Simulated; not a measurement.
# Na12Cl11S, PBE: a self-consistent calculation at fixed positions

Program: an electronic-structure code (development build), plane waves with its own PAW datasets. The cell is a crystal's, with a point defect. It was generated, and needn't be a real material.

## Input

Lengths are in Å, energies in eV and positions fractional. Keys for the starting density, mixing and convergence are left out.

```yaml
crystal:
  lattice:
    - [0.0, 5.61981233, 5.61981233]
    - [5.61981233, 0.0, 5.61981233]
    - [8.4297185, 8.4297185, 0.0]
  atoms:
    - { symbol: Na, position: [0.0, 0.0, 0.0] }
    - { symbol: Na, position: [0.0, 0.0, 0.333333333] }
    - { symbol: Na, position: [0.010841398, 0.010841398, 0.659439068] }
    - { symbol: Na, position: [0.010841398, 0.489158602, 0.007227599] }
    - { symbol: Na, position: [0.0, 0.5, 0.333333333] }
    - { symbol: Na, position: [0.010841398, 0.489158602, 0.659439068] }
    - { symbol: Na, position: [0.489158602, 0.010841398, 0.007227599] }
    - { symbol: Na, position: [0.5, 0.0, 0.333333333] }
    - { symbol: Na, position: [0.489158602, 0.010841398, 0.659439068] }
    - { symbol: Na, position: [0.489158602, 0.489158602, 0.007227599] }
    - { symbol: Na, position: [0.5, 0.5, 0.333333333] }
    - { symbol: Na, position: [0.5, 0.5, 0.666666667] }
    - { symbol: Cl, position: [0.25, 0.25, 0.166666667] }
    - { symbol: Cl, position: [0.25, 0.25, 0.5] }
    - { symbol: Cl, position: [0.25, 0.25, 0.833333333] }
    - { symbol: Cl, position: [0.25, 0.75, 0.166666667] }
    - { symbol: Cl, position: [0.25, 0.75, 0.5] }
    - { symbol: Cl, position: [0.25, 0.75, 0.833333333] }
    - { symbol: Cl, position: [0.75, 0.25, 0.166666667] }
    - { symbol: Cl, position: [0.75, 0.25, 0.5] }
    - { symbol: Cl, position: [0.75, 0.25, 0.833333333] }
    - { symbol: Cl, position: [0.75, 0.75, 0.166666667] }
    - { symbol: Cl, position: [0.75, 0.75, 0.5] }
    - { symbol: S, position: [0.75, 0.75, 0.833333333], spin: 1.0 }
kpoints:
  mp_grid: { grid: [3, 3, 2], shift: [0.0, 0.0, 0.0] }
magnetization:
  spin_polarized: true
scf:
  occupations: { method: fermi_dirac, width: 0.0187 }
hamiltonian:
  pseudopotentials: { kind: paw }
  xc: pbe
basis:
  ecutwfc: 420
```

## Result

- Free energy: -30653.6492 eV per cell, -1277.2354 eV per atom (its zero depends on the PAW datasets)
- Energy extrapolated to zero smearing: -30653.6454 eV per cell
- Valence electrons: 191
- k-points at the start of the run: 8
- Spin: collinear
- Total spin moment of the cell: about 1.0 μB

Electrons near each atom are the smooth valence density's integral over a sphere (radii in Å: Na 1.40, Cl 1.28, S 1.32). The spheres may overlap, only waves up to 11 Å⁻¹ are summed, and the values aren't ionic charges. The spin moments are the program's own, from other spheres that don't overlap.

| Atom | Electrons | Spin moment, μB |
|---|---|---|
| Na 1 | 8.26 | 0.00 |
| Na 2 | 8.27 | 0.00 |
| Na 3 | 8.28 | 0.00 |
| Na 4 | 8.28 | 0.00 |
| Na 5 | 8.27 | 0.00 |
| Na 6 | 8.28 | 0.00 |
| Na 7 | 8.28 | 0.00 |
| Na 8 | 8.27 | 0.00 |
| Na 9 | 8.28 | 0.00 |
| Na 10 | 8.28 | 0.00 |
| Na 11 | 8.27 | 0.00 |
| Na 12 | 8.26 | 0.00 |
| Cl 13 | 6.27 | 0.00 |
| Cl 14 | 6.27 | 0.00 |
| Cl 15 | 6.25 | 0.03 |
| Cl 16 | 6.25 | 0.00 |
| Cl 17 | 6.25 | 0.00 |
| Cl 18 | 6.25 | 0.03 |
| Cl 19 | 6.25 | 0.00 |
| Cl 20 | 6.25 | 0.00 |
| Cl 21 | 6.25 | 0.03 |
| Cl 22 | 6.25 | 0.00 |
| Cl 23 | 6.25 | 0.00 |
| S 24 | 5.08 | 0.69 |

Long-wave Fourier components of the smooth valence density, as its integral over the cell times exp(-iG·r), in electrons:

| h k l | d, Å | Re | Im |
|---|---|---|---|
| 0 0 1 | 9.734 | -1.51 | -2.61 |
| 1 1 1 | 6.883 | 1.75 | 3.03 |
| 0 1 1 | 6.489 | 1.91 | -1.10 |
| 1 0 1 | 6.489 | 1.91 | -1.10 |
| 0 1 0 | 6.489 | 0.00 | -4.23 |
| 1 0 0 | 6.489 | 0.00 | -4.23 |
| 1 1 2 | 5.620 | -2.01 | 3.48 |
| 1 1 0 | 5.620 | 0.88 | 0.00 |
| 0 0 2 | 4.867 | 2.29 | -3.96 |
| 0 1 -1 | 4.722 | -2.41 | -1.39 |
| 1 0 -1 | 4.722 | -2.41 | -1.39 |
| 1 1 3 | 3.974 | -0.78 | 0.00 |
| 1 1 -1 | 3.974 | -0.11 | 0.19 |
| 1 -1 0 | 3.974 | -0.71 | 0.00 |

This state isn't known to be the ground state.
